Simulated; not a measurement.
# Cl4Ag4Tl4, PBEsol with spin-orbit coupling: a self-consistent calculation at fixed positions

Program: an electronic-structure code (development build), plane waves with its own PAW datasets. The cell is a known structure type with other elements put in, then strained and with its atoms displaced. It was generated, and needn't be a real material.

## Input

Lengths are in Å, energies in eV and positions fractional. Keys for the starting density, mixing and convergence are left out.

```yaml
crystal:
  lattice:
    - [7.382008, -0.000558, -0.000192]
    - [-0.000346, 4.579466, -0.000339]
    - [-0.000223, -0.000635, 8.580533]
  atoms:
    - { symbol: Cl, position: [0.337941, 0.22178, 0.088525] }
    - { symbol: Cl, position: [0.233064, 0.774471, 0.622578] }
    - { symbol: Cl, position: [0.838428, 0.175922, 0.383712] }
    - { symbol: Cl, position: [0.666137, 0.706078, 0.885647] }
    - { symbol: Ag, position: [0.6864, 0.237286, 0.084567] }
    - { symbol: Ag, position: [0.82896, 0.776234, 0.601891] }
    - { symbol: Ag, position: [0.207804, 0.193121, 0.411234] }
    - { symbol: Ag, position: [0.275954, 0.676491, 0.863348] }
    - { symbol: Tl, position: [0.462285, 0.207241, 0.688584] }
    - { symbol: Tl, position: [0.963498, 0.740558, 0.210081] }
    - { symbol: Tl, position: [0.026913, 0.239834, 0.837523] }
    - { symbol: Tl, position: [0.517315, 0.660781, 0.326837] }
kpoints:
  mp_grid: { grid: [3, 4, 2], shift: [0.5, 0.0, 0.5] }
magnetization:
  noncollinear: true
  spin_orbit: true
scf:
  occupations: { method: fermi_dirac }
hamiltonian:
  pseudopotentials: { kind: paw_fr }
  xc: pbesol
basis:
  ecutwfc: 420
```

## Result

- Free energy: -79663.8006 eV per cell, -6638.6501 eV per atom (its zero depends on the PAW datasets)
- Energy extrapolated to zero smearing: -79663.7258 eV per cell
- Valence electrons: 156
- k-points at the start of the run: 12
- Spin: spinor wavefunctions, with every site's spin moment under 0.01 μB

Electrons near each atom are the smooth valence density's integral over a sphere (radii in Å: Cl 1.28, Ag 1.40, Tl 1.40). The spheres may overlap, only waves up to 11 Å⁻¹ are summed, and the values aren't ionic charges.

| Atom | Electrons |
|---|---|
| Cl 1 | 6.13 |
| Cl 2 | 6.39 |
| Cl 3 | 6.18 |
| Cl 4 | 6.13 |
| Ag 5 | 17.90 |
| Ag 6 | 17.86 |
| Ag 7 | 17.90 |
| Ag 8 | 18.22 |
| Tl 9 | 11.27 |
| Tl 10 | 11.23 |
| Tl 11 | 11.25 |
| Tl 12 | 11.20 |

Long-wave Fourier components of the smooth valence density, as its integral over the cell times exp(-iG·r), in electrons:

| h k l | d, Å | Re | Im |
|---|---|---|---|
| 0 0 1 | 8.581 | -2.32 | 5.82 |
| 1 0 0 | 7.382 | 0.73 | -4.22 |
| 1 0 -1 | 5.596 | -19.5 | 4.06 |
| 1 0 1 | 5.596 | 3.31 | 5.03 |
| 0 1 0 | 4.580 | 2.40 | -1.66 |
| 0 0 2 | 4.290 | -4.29 | 6.25 |
| 0 1 -1 | 4.040 | 4.02 | -5.69 |
| 0 1 1 | 4.040 | -25.3 | -9.25 |
| 1 -1 0 | 3.892 | 12.4 | -3.36 |
| 1 1 0 | 3.891 | 1.32 | 8.86 |
| 1 0 -2 | 3.709 | -35.0 | 1.68 |
| 1 0 2 | 3.709 | 34.7 | 8.38 |
| 2 0 0 | 3.691 | -23.3 | 5.10 |
| 1 -1 1 | 3.544 | -38.6 | -1.00 |

This state isn't known to be the ground state.
